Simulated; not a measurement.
# GdInAu2, PBE +U with spin-orbit coupling: a self-consistent calculation at fixed positions

Program: an electronic-structure code (development build), plane waves with its own PAW datasets. The cell is strained, with displaced atoms. It was generated, and needn't be a real material.

## Input

Lengths are in Å, energies in eV and positions fractional. Keys for the starting density, mixing and convergence are left out.

```yaml
crystal:
  lattice:
    - [-0.027699, 3.452401, 3.43496]
    - [3.434347, -0.01473, 3.421991]
    - [3.442883, 3.447968, -0.023266]
  atoms:
    - { symbol: Gd, position: [0.506993, 0.502365, 0.509519], spin: 7, spin_axis: [-0.00569, 0.70888, 0.7053] }
    - { symbol: In, position: [0.006971, 0.003286, 0.013149] }
    - { symbol: Au, position: [0.257785, 0.239716, 0.244503] }
    - { symbol: Au, position: [0.732895, 0.761572, 0.765308] }
kpoints:
  mp_grid: { grid: [5, 5, 5], shift: [0.5, 0.5, 0.5] }
magnetization:
  noncollinear: true
  spin_orbit: true
scf:
  occupations: { method: fermi_dirac }
hamiltonian:
  pseudopotentials: { kind: paw_fr }
  xc: pbe
  hubbard:
    projectors: all-electron-ortho-atomic
    sites: [{ species: Gd, l: f, u_eff: 3.88 }]
basis:
  ecutwfc: 420
```

## Result

- Free energy: -41318.2625 eV per cell, -10329.5656 eV per atom (its zero depends on the PAW datasets)
- Energy extrapolated to zero smearing: -41318.2358 eV per cell
- Valence electrons: 69
- k-points at the start of the run: 125
- Spin: spinor wavefunctions
- Total spin moment of the cell: about (3.6, 4.3, 4.4) μB

Electrons near each atom are the smooth valence density's integral over a sphere (radii in Å: Gd 1.40, In 1.40, Au 1.40). The spheres may overlap, only waves up to 11 Å⁻¹ are summed, and the values aren't ionic charges. The spin moments are the program's own, under a smooth weight round each atom that overlaps its neighbours', so an atom can show some of a neighbour's spin and they needn't add up to the total.

| Atom | Electrons | Spin moment (x, y, z), μB |
|---|---|---|
| Gd 1 | 15.78 | 3.38, 4.05, 4.12 |
| In 2 | 11.50 | 0.00, 0.00, 0.00 |
| Au 3 | 17.92 | 0.00, 0.00, 0.00 |
| Au 4 | 17.92 | 0.00, 0.00, 0.00 |

Eigenvalues of the Hubbard occupation matrices (spin and orbital together):

- Gd 1 4f: 0.01 0.01 0.01 0.01 0.01 0.01 0.01 1.00 1.00 1.00 1.00 1.00 1.00 1.00

Long-wave Fourier components of the smooth valence density, as its integral over the cell times exp(-iG·r), in electrons:

| h k l | d, Å | Re | Im |
|---|---|---|---|
| 1 0 0 | 4.001 | -5.69 | 0.09 |
| 0 0 1 | 3.994 | -1.60 | -0.06 |
| 0 1 0 | 3.981 | -1.49 | -0.01 |
| 1 1 1 | 3.958 | -5.03 | 0.16 |
| 1 0 1 | 3.458 | -6.28 | -2.24 |
| 0 1 1 | 3.452 | -5.97 | -0.84 |
| 1 1 0 | 3.440 | -6.16 | -1.89 |
| 1 -1 0 | 2.450 | 33.2 | 0.24 |
| 1 0 -1 | 2.450 | 33.2 | 1.50 |
| 0 1 -1 | 2.442 | 33.3 | 1.26 |
| 1 1 2 | 2.436 | 32.8 | -3.54 |
| 2 1 1 | 2.435 | 33.0 | -2.06 |
| 1 2 1 | 2.424 | 32.7 | -2.29 |
| 1 -1 -1 | 2.090 | 1.29 | 0.28 |

This state isn't known to be the ground state.
